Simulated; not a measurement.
# W2Se4, r2SCAN: a self-consistent calculation at fixed positions

Program: an electronic-structure code (development build), plane waves with its own PAW datasets. The cell is a known structure type with other elements put in, then strained and with its atoms displaced. It was generated, and needn't be a real material.

## Input

Lengths are in Å, energies in eV and positions fractional. Keys for the starting density, mixing and convergence are left out.

```yaml
crystal:
  lattice:
    - [1.720393, 2.896523, 0.098355]
    - [-1.784865, 2.933746, 0.051214]
    - [0.184232, 0.33748, 13.177421]
  atoms:
    - { symbol: W, position: [0.230085, 0.348161, 0.265956] }
    - { symbol: W, position: [0.535828, 0.727371, 0.760507] }
    - { symbol: Se, position: [0.300522, 0.278646, 0.620708] }
    - { symbol: Se, position: [0.672812, 0.573177, 0.12179] }
    - { symbol: Se, position: [0.285435, 0.355399, 0.885516] }
    - { symbol: Se, position: [0.715447, 0.688165, 0.380354] }
kpoints:
  mp_grid: { grid: [6, 6, 2], shift: [0.0, 0.5, 0.5] }
magnetization:
  spin_polarized: false
scf:
  occupations: { method: gaussian, width: 0.0241 }
  lower_state_search: "off"
hamiltonian:
  pseudopotentials: { kind: paw }
  xc: r2scan
total_charge: -1
basis:
  ecutwfc: 500
```

## Result

- Free energy: -42695.0155 eV per cell, -7115.8359 eV per atom (its zero depends on the PAW datasets)
- Energy extrapolated to zero smearing: -42695.0144 eV per cell
- Valence electrons: 93
- k-points at the start of the run: 36
- Spin: not polarised

Electrons near each atom are the smooth valence density's integral over a sphere (radii in Å: W 1.40, Se 1.40). The spheres may overlap, only waves up to 11 Å⁻¹ are summed, and the values aren't ionic charges.

| Atom | Electrons |
|---|---|
| W 1 | 12.70 |
| W 2 | 12.41 |
| Se 3 | 15.12 |
| Se 4 | 15.10 |
| Se 5 | 15.28 |
| Se 6 | 15.61 |

Long-wave Fourier components of the smooth valence density, as its integral over the cell times exp(-iG·r), in electrons:

| h k l | d, Å | Re | Im |
|---|---|---|---|
| 0 0 1 | 13.161 | -0.19 | -0.42 |
| 0 0 2 | 6.580 | -19.4 | 3.79 |
| 0 0 3 | 4.387 | 1.82 | 0.67 |
| 0 0 4 | 3.290 | -30.3 | -2.93 |
| 0 1 0 | 3.033 | -28.1 | -3.13 |
| 1 0 0 | 2.972 | -19.2 | -6.28 |
| 0 1 1 | 2.957 | 2.94 | 5.48 |
| 0 1 -1 | 2.954 | -17.3 | -8.48 |
| 1 0 1 | 2.931 | 17.2 | -7.17 |
| 1 1 0 | 2.912 | -31.5 | -7.11 |
| 1 1 1 | 2.874 | -1.32 | -1.00 |
| 1 0 -1 | 2.869 | -20.6 | 6.06 |
| 1 1 -1 | 2.812 | 18.9 | -1.93 |
| 1 0 2 | 2.761 | 5.06 | 7.07 |

This state isn't known to be the ground state.
